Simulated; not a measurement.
# Si4Nb4Ir4, r2SCAN: a self-consistent calculation at fixed positions

Program: an electronic-structure code (development build), plane waves with its own PAW datasets. The cell is a slab in vacuum. It was generated, and needn't be a real material.

## Input

Lengths are in Å, energies in eV and positions fractional. Keys for the starting density, mixing and convergence are left out.

```yaml
crystal:
  lattice:
    - [3.727982, 0.0, 0.0]
    - [-0.295426, -6.426776, 0.0]
    - [0.0, 0.0, 24.05620291]
  atoms:
    - { symbol: Si, position: [0.245727, 0.736796, 0.35333922] }
    - { symbol: Si, position: [0.688542, 0.780836, 0.50622382] }
    - { symbol: Si, position: [0.175378, 0.249291, 0.58294326] }
    - { symbol: Si, position: [0.717113, 0.271, 0.43011605] }
    - { symbol: Nb, position: [0.210882, 0.978442, 0.44501939] }
    - { symbol: Nb, position: [0.654264, 0.542213, 0.59898836] }
    - { symbol: Nb, position: [0.217512, 0.485099, 0.49204994] }
    - { symbol: Nb, position: [0.65308, 0.04249, 0.64666078] }
    - { symbol: Ir, position: [0.245771, 0.355185, 0.37008509] }
    - { symbol: Ir, position: [0.703842, 0.159841, 0.52436141] }
    - { symbol: Ir, position: [0.184955, 0.872725, 0.56689438] }
    - { symbol: Ir, position: [0.727848, 0.65678, 0.40901758] }
kpoints:
  mp_grid: { grid: [5, 3, 1], shift: [0.0, 0.0, 0.0] }
magnetization:
  spin_polarized: false
scf:
  occupations: { method: gaussian, width: 0.0543 }
  lower_state_search: "off"
hamiltonian:
  pseudopotentials: { kind: paw }
  xc: r2scan
efield:
  axis: 3
  dipole_correction: true
basis:
  ecutwfc: 500
```

## Result

- Free energy: -68604.9098 eV per cell, -5717.0758 eV per atom (its zero depends on the PAW datasets)
- Energy extrapolated to zero smearing: -68604.9003 eV per cell
- Valence electrons: 136
- k-points at the start of the run: 8
- Spin: not polarised

Electrons near each atom are the smooth valence density's integral over a sphere (radii in Å: Si 1.40, Nb 1.40, Ir 1.40). The spheres may overlap, only waves up to 11 Å⁻¹ are summed, and the values aren't ionic charges.

| Atom | Electrons |
|---|---|
| Si 1 | 3.54 |
| Si 2 | 4.12 |
| Si 3 | 4.03 |
| Si 4 | 4.05 |
| Nb 5 | 11.31 |
| Nb 6 | 11.12 |
| Nb 7 | 11.31 |
| Nb 8 | 11.04 |
| Ir 9 | 15.98 |
| Ir 10 | 16.40 |
| Ir 11 | 16.19 |
| Ir 12 | 16.29 |

Long-wave Fourier components of the smooth valence density, as its integral over the cell times exp(-iG·r), in electrons:

| h k l | d, Å | Re | Im |
|---|---|---|---|
| 0 0 1 | 24.056 | -114 | -1.94 |
| 0 0 2 | 12.028 | 61.9 | 2.49 |
| 0 0 3 | 8.019 | -8.90 | -0.56 |
| 0 1 0 | 6.427 | 0.78 | -0.81 |
| 0 1 1 | 6.209 | -2.14 | 15.8 |
| 0 1 -1 | 6.209 | -0.61 | -16.1 |
| 0 0 4 | 6.014 | -20.8 | -3.84 |
| 0 1 2 | 5.668 | 4.30 | -19.6 |
| 0 1 -2 | 5.668 | 2.59 | 22.6 |
| 0 1 3 | 5.015 | -6.49 | 13.1 |
| 0 1 -3 | 5.015 | -7.34 | -13.6 |
| 0 0 5 | 4.811 | 22.9 | 9.09 |
| 0 1 4 | 4.391 | 6.81 | -6.22 |
| 0 1 -4 | 4.391 | 13.1 | -5.06 |

This state isn't known to be the ground state.
